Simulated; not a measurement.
# TaPd3, PBE0: a self-consistent calculation at fixed positions

Program: an electronic-structure code (development build), plane waves with its own PAW datasets. The cell is a known structure type with other elements put in, at an estimated volume. It was generated, and needn't be a real material.

## Input

Lengths are in Å, energies in eV and positions fractional. Keys for the starting density, mixing and convergence are left out.

```yaml
crystal:
  lattice:
    - [3.93933, 0.0, 0.0]
    - [0.0, 3.93933, 0.0]
    - [0.0, 0.0, 3.93933]
  atoms:
    - { symbol: Ta, position: [0.0, 0.0, 0.0] }
    - { symbol: Pd, position: [0.0, 0.5, 0.5] }
    - { symbol: Pd, position: [0.5, 0.0, 0.5] }
    - { symbol: Pd, position: [0.5, 0.5, 0.0] }
kpoints:
  mp_grid: { grid: [3, 3, 3], shift: [0, 0, 0] }
magnetization:
  spin_polarized: false
scf:
  occupations: { method: fermi_dirac }
hamiltonian:
  pseudopotentials: { kind: paw }
  xc: pbe0
basis:
  ecutwfc: 420
```

## Result

The hybrid ran on the mesh above. Its free energy and density were then corrected to a 5×5×5 mesh, by adding the change that a PBE run showed between the two meshes.

- Free energy: -30855.8421 eV per cell, -7713.9605 eV per atom (its zero depends on the PAW datasets)
- Valence electrons: 67
- k-points at the start of the run: 4
- Spin: not polarised

Electrons near each atom are the smooth valence density's integral over a sphere (radii in Å: Ta 1.40, Pd 1.40). The spheres may overlap, only waves up to 11 Å⁻¹ are summed, and the values aren't ionic charges.

| Atom | Electrons |
|---|---|
| Ta 1 | 10.98 |
| Pd 2 | 17.56 |
| Pd 3 | 17.56 |
| Pd 4 | 17.56 |

Long-wave Fourier components of the smooth valence density, as the integral over the cell of the density times exp(-iG·r), in electrons:

| h k l | d, Å | Re | Im |
|---|---|---|---|
| 0 0 1 | 3.939 | -5.51 | 0.00 |
| 0 1 0 | 3.939 | -5.51 | 0.00 |
| 1 0 0 | 3.939 | -5.51 | 0.00 |
| 0 1 1 | 2.785 | -5.12 | 0.00 |
| 0 1 -1 | 2.785 | -5.12 | 0.00 |
| 1 0 1 | 2.785 | -5.12 | 0.00 |
| 1 0 -1 | 2.785 | -5.12 | 0.00 |
| 1 1 0 | 2.785 | -5.12 | 0.00 |
| 1 -1 0 | 2.785 | -5.12 | 0.00 |
| 1 1 1 | 2.274 | 30.7 | 0.00 |
| 1 1 -1 | 2.274 | 30.7 | 0.00 |
| 1 -1 1 | 2.274 | 30.7 | 0.00 |
| 1 -1 -1 | 2.274 | 30.7 | 0.00 |
| 0 0 2 | 1.970 | 24.9 | 0.00 |

This state isn't known to be the ground state.
